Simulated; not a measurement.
# Ag6K2Se4, a composed functional: a self-consistent calculation at fixed positions

Program: an electronic-structure code (development build), plane waves with its own PAW datasets. The cell matches entry 8103421 of the Crystallography Open Database, at 1.013 times its volume per atom.

## Input

Lengths are in Å, energies in eV and positions fractional. Keys for the starting density, mixing and convergence are left out.

```yaml
crystal:
  lattice:
    - [8.34129668, 2.20158005, 0.0]
    - [8.34129668, -2.20158005, 0.0]
    - [3.79425047, 0.0, -7.93698735]
  atoms:
    - { symbol: Ag, position: [0.68846, 0.68846, 0.55987] }
    - { symbol: Ag, position: [0.31154, 0.31154, 0.44013] }
    - { symbol: K, position: [0.13545, 0.13545, 0.9526] }
    - { symbol: K, position: [0.86455, 0.86455, 0.0474] }
    - { symbol: Ag, position: [0.59465, 0.59465, 0.35129] }
    - { symbol: Ag, position: [0.40535, 0.40535, 0.64871] }
    - { symbol: Se, position: [0.51514, 0.51514, 0.78714] }
    - { symbol: Se, position: [0.48486, 0.48486, 0.21286] }
    - { symbol: Se, position: [0.20383, 0.20383, 0.29386] }
    - { symbol: Se, position: [0.79617, 0.79617, 0.70614] }
    - { symbol: Ag, position: [0.05605, 0.05605, 0.60162] }
    - { symbol: Ag, position: [0.94395, 0.94395, 0.39838] }
kpoints:
  mp_grid: { grid: [4, 4, 3], shift: [0.5, 0.5, 0.5] }
magnetization:
  spin_polarized: false
scf:
  occupations: { method: fermi_dirac }
  lower_state_search: "off"
hamiltonian:
  pseudopotentials: { kind: paw }
  xc: { exchange: { slater: 0.74, b88: 0.26 }, correlation: pbe }
total_charge: -2
basis:
  ecutwfc: 420
```

## Result

- Free energy: -69238.2657 eV per cell, -5769.8555 eV per atom (its zero depends on the PAW datasets)
- Energy extrapolated to zero smearing: -69238.2057 eV per cell
- Valence electrons: 198
- k-points at the start of the run: 16
- Spin: not polarised

Electrons near each atom are the smooth valence density's integral over a sphere (radii in Å: Ag 1.40, K 1.40, Se 1.40). The spheres may overlap, only waves up to 11 Å⁻¹ are summed, and the values aren't ionic charges.

| Atom | Electrons |
|---|---|
| Ag 1 | 18.10 |
| Ag 2 | 18.10 |
| K 3 | 7.85 |
| K 4 | 7.85 |
| Ag 5 | 18.09 |
| Ag 6 | 18.09 |
| Se 7 | 15.08 |
| Se 8 | 15.08 |
| Se 9 | 15.00 |
| Se 10 | 15.00 |
| Ag 11 | 18.11 |
| Ag 12 | 18.11 |

Long-wave Fourier components of the smooth valence density, as its integral over the cell times exp(-iG·r), in electrons:

| h k l | d, Å | Re | Im |
|---|---|---|---|
| 0 0 1 | 7.937 | -68.8 | 0.00 |
| 1 1 0 | 7.526 | 17.1 | 0.00 |
| 1 1 1 | 7.238 | -3.64 | 0.00 |
| 1 1 -1 | 4.566 | 13.8 | 0.00 |
| 1 1 2 | 4.374 | -7.83 | 0.00 |
| 0 1 0 | 4.226 | -18.2 | 0.00 |
| 1 0 0 | 4.226 | -18.2 | 0.00 |
| 2 2 1 | 4.166 | 20.4 | 0.00 |
| 0 0 2 | 3.969 | -12.5 | 0.00 |
| 0 1 1 | 3.933 | -11.0 | 0.00 |
| 1 0 1 | 3.933 | -11.0 | 0.00 |
| 2 2 0 | 3.763 | 5.89 | 0.00 |
| 2 2 2 | 3.619 | -27.6 | 0.00 |
| 0 1 -1 | 3.556 | 15.2 | 0.00 |

This state isn't known to be the ground state.
